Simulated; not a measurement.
# YB2Ru3, PBE with spin-orbit coupling: a self-consistent calculation at fixed positions

Program: an electronic-structure code (development build), plane waves with its own PAW datasets. The cell is strained, with displaced atoms. It was generated, and needn't be a real material.

## Input

Lengths are in Å, energies in eV and positions fractional. Keys for the starting density, mixing and convergence are left out.

```yaml
crystal:
  lattice:
    - [5.323056, -0.067646, 0.044161]
    - [-2.720111, 4.664604, -0.026438]
    - [0.024397, -0.00278, 2.939155]
  atoms:
    - { symbol: "Y", position: [0.981066, 0.985047, 0.071547] }
    - { symbol: B, position: [0.393323, 0.730733, 0.983139] }
    - { symbol: B, position: [0.663882, 0.301501, 0.971984] }
    - { symbol: Ru, position: [0.461589, 0.969372, 0.451851], spin: 2, spin_axis: [0.0083, -0.00095, 0.99997] }
    - { symbol: Ru, position: [0.562382, 0.582143, 0.591247], spin: 2, spin_axis: [0.0083, -0.00095, 0.99997] }
    - { symbol: Ru, position: [0.990631, 0.479242, 0.461428], spin: 2, spin_axis: [0.0083, -0.00095, 0.99997] }
kpoints:
  mp_grid: { grid: [4, 4, 6], shift: [0.5, 0.5, 0.0] }
magnetization:
  noncollinear: true
  spin_orbit: true
scf:
  occupations: { method: fermi_dirac }
hamiltonian:
  pseudopotentials: { kind: paw_fr }
  xc: pbe
basis:
  ecutwfc: 420
```

## Result

- Free energy: -21800.9736 eV per cell, -3633.4956 eV per atom (its zero depends on the PAW datasets)
- Energy extrapolated to zero smearing: -21800.9146 eV per cell
- Valence electrons: 65
- k-points at the start of the run: 96
- Spin: spinor wavefunctions, with every site's spin moment under 0.01 μB

Electrons near each atom are the smooth valence density's integral over a sphere (radii in Å: Y 1.40, B 1.15, Ru 1.40). The spheres may overlap, only waves up to 11 Å⁻¹ are summed, and the values aren't ionic charges.

| Atom | Electrons |
|---|---|
| Y 1 | 9.33 |
| B 2 | 4.18 |
| B 3 | 3.28 |
| Ru 4 | 16.30 |
| Ru 5 | 15.91 |
| Ru 6 | 15.65 |

Long-wave Fourier components of the smooth valence density, as the integral over the cell of the density times exp(-iG·r), in electrons:

| h k l | d, Å | Re | Im |
|---|---|---|---|
| 1 -1 0 | 4.665 | -7.62 | 2.33 |
| 0 1 0 | 4.630 | -4.47 | 8.00 |
| 1 0 0 | 4.564 | -6.53 | 4.04 |
| 0 0 1 | 2.939 | -18.9 | -1.82 |
| 1 -2 0 | 2.700 | -0.41 | -5.99 |
| 2 -1 0 | 2.661 | -2.10 | 4.82 |
| 1 1 0 | 2.641 | -4.64 | -11.6 |
| 1 -1 1 | 2.504 | 10.8 | 5.89 |
| 1 0 1 | 2.486 | 6.23 | -6.12 |
| 0 1 -1 | 2.483 | 10.9 | 2.78 |
| 0 1 1 | 2.479 | 7.49 | -9.38 |
| 1 -1 -1 | 2.470 | 11.5 | -7.34 |
| 1 0 -1 | 2.456 | 10.0 | 4.89 |
| 2 -2 0 | 2.333 | 24.7 | 1.75 |

This state isn't known to be the ground state.
